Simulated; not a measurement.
# Y2O2Br2, r2SCAN: a self-consistent calculation at fixed positions

Program: an electronic-structure code (development build), plane waves with its own PAW datasets. The cell is a known structure type with other elements put in, then strained and with its atoms displaced. It was generated, and needn't be a real material.

## Input

Lengths are in Å, energies in eV and positions fractional. Keys for the starting density, mixing and convergence are left out.

```yaml
crystal:
  lattice:
    - [4.19485, -0.033313, -0.078986]
    - [-0.027871, 3.538755, 0.006744]
    - [-0.170935, 0.017445, 9.174763]
  atoms:
    - { symbol: "Y", position: [0.247646, 0.264301, 0.100991], spin: 0.1667 }
    - { symbol: "Y", position: [0.765787, 0.751554, 0.890979], spin: 0.1667 }
    - { symbol: O, position: [0.256444, 0.746901, 0.968224], spin: 0.1667 }
    - { symbol: O, position: [0.752484, 0.23949, 0.035584], spin: 0.1667 }
    - { symbol: Br, position: [0.260095, 0.761541, 0.325104], spin: 0.1667 }
    - { symbol: Br, position: [0.755754, 0.219303, 0.672752], spin: 0.1667 }
kpoints:
  mp_grid: { grid: [4, 5, 2], shift: [0.5, 0.0, 0.0] }
magnetization:
  spin_polarized: true
scf:
  occupations: { method: fermi_dirac, width: 0.0979 }
hamiltonian:
  pseudopotentials: { kind: paw }
  xc: r2scan
basis:
  ecutwfc: 500
total_charge: 1.0
```

## Result

- Free energy: -14459.3183 eV per cell, -2409.8864 eV per atom (its zero depends on the PAW datasets)
- Energy extrapolated to zero smearing: -14459.2504 eV per cell
- Valence electrons: 47
- k-points at the start of the run: 20
- Spin: collinear
- Total spin moment of the cell: about 0.2 μB

Electrons near each atom are the smooth valence density's integral over a sphere (radii in Å: Y 1.40, O 0.95, Br 1.40). The spheres may overlap, only waves up to 11 Å⁻¹ are summed, and the values aren't ionic charges. The spin moments are the program's own, from other spheres that don't overlap.

| Atom | Electrons | Spin moment, μB |
|---|---|---|
| Y 1 | 9.20 | 0.00 |
| Y 2 | 9.12 | 0.00 |
| O 3 | 5.81 | 0.01 |
| O 4 | 5.79 | 0.01 |
| Br 5 | 5.96 | 0.11 |
| Br 6 | 6.01 | 0.04 |

Long-wave Fourier components of the smooth valence density, as its integral over the cell times exp(-iG·r), in electrons:

| h k l | d, Å | Re | Im |
|---|---|---|---|
| 0 0 1 | 9.170 | 21.2 | 0.21 |
| 0 0 2 | 4.585 | 8.25 | -0.16 |
| 1 0 0 | 4.192 | 0.58 | -0.01 |
| 1 0 -1 | 3.868 | 13.7 | -0.97 |
| 1 0 1 | 3.760 | -12.3 | 0.34 |
| 0 1 0 | 3.538 | 0.73 | 0.07 |
| 0 1 1 | 3.305 | -3.75 | 0.51 |
| 0 1 -1 | 3.297 | 2.63 | -0.73 |
| 1 0 -2 | 3.153 | 2.13 | -0.72 |
| 0 0 3 | 3.057 | 8.93 | -0.50 |
| 1 0 2 | 3.038 | -1.96 | -0.47 |
| 0 1 2 | 2.806 | -17.3 | -0.38 |
| 0 1 -2 | 2.797 | 16.5 | -0.49 |
| 1 -1 0 | 2.725 | -3.81 | 1.20 |

This state isn't known to be the ground state.
